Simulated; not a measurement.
# Sc4S6, PBE: a self-consistent calculation at fixed positions

Program: an electronic-structure code (development build), plane waves with its own PAW datasets. The system is an isolated atom, molecule or cluster in a periodic box.

## Input

Lengths are in Å, energies in eV and positions fractional. Keys for the starting density, mixing and convergence are left out.

```yaml
crystal:
  lattice:
    - [14.540607, 0.0, 0.0]
    - [0.0, 14.540607, 0.0]
    - [0.0, 0.0, 14.540607]
  atoms:
    - { symbol: Sc, position: [0.5, 0.5, 0.5] }
    - { symbol: S, position: [0.494890132, 0.331776503, 0.505109868] }
    - { symbol: S, position: [0.505109868, 0.668223497, 0.494890132] }
    - { symbol: S, position: [0.331776503, 0.494890132, 0.505109868] }
    - { symbol: S, position: [0.668223497, 0.505109868, 0.494890132] }
    - { symbol: S, position: [0.494890132, 0.494890132, 0.668223497] }
    - { symbol: Sc, position: [0.5, 0.326666635, 0.673333365] }
    - { symbol: Sc, position: [0.326666635, 0.326666635, 0.5] }
    - { symbol: Sc, position: [0.5, 0.673333365, 0.326666635] }
    - { symbol: S, position: [0.505109868, 0.505109868, 0.331776503] }
kpoints:
  mp_grid: { grid: [1, 1, 1], shift: [0.0, 0.0, 0.0] }
magnetization:
  spin_polarized: false
scf:
  occupations: { method: fermi_dirac }
  lower_state_search: "off"
hamiltonian:
  pseudopotentials: { kind: paw }
  xc: pbe
basis:
  ecutwfc: 420
```

## Result

- Free energy: -13958.0876 eV per cell, -1395.8088 eV per atom (its zero depends on the PAW datasets)
- Energy extrapolated to zero smearing: -13957.9018 eV per cell
- Valence electrons: 80
- k-points at the start of the run: 1
- Spin: not polarised

Electrons near each atom are the smooth valence density's integral over a sphere (radii in Å: Sc 1.40, S 1.32). The spheres may overlap, only waves up to 11 Å⁻¹ are summed, and the values aren't ionic charges.

| Atom | Electrons |
|---|---|
| Sc 1 | 9.94 |
| S 2 | 5.39 |
| S 3 | 5.23 |
| S 4 | 5.25 |
| S 5 | 5.04 |
| S 6 | 5.24 |
| Sc 7 | 9.48 |
| Sc 8 | 9.48 |
| Sc 9 | 9.49 |
| S 10 | 5.24 |

Long-wave Fourier components of the smooth valence density, as its integral over the cell times exp(-iG·r), in electrons:

| h k l | d, Å | Re | Im |
|---|---|---|---|
| 0 0 1 | 14.541 | -60.5 | 0.23 |
| 0 1 0 | 14.541 | -55.1 | -9.12 |
| 1 0 0 | 14.541 | -65.7 | -9.12 |
| 0 1 1 | 10.282 | 58.3 | 8.77 |
| 0 1 -1 | 10.282 | 26.2 | 8.74 |
| 1 0 1 | 10.282 | 48.1 | 8.68 |
| 1 0 -1 | 10.282 | 46.4 | 8.92 |
| 1 1 0 | 10.282 | 36.2 | 8.43 |
| 1 -1 0 | 10.282 | 53.2 | -0.08 |
| 1 1 1 | 8.395 | -40.7 | -8.32 |
| 1 1 -1 | 8.395 | -8.22 | -7.93 |
| 1 -1 1 | 8.395 | -25.9 | 0.16 |
| 1 -1 -1 | 8.395 | -55.8 | -0.15 |
| 0 0 2 | 7.270 | 24.6 | -0.20 |

This state isn't known to be the ground state.
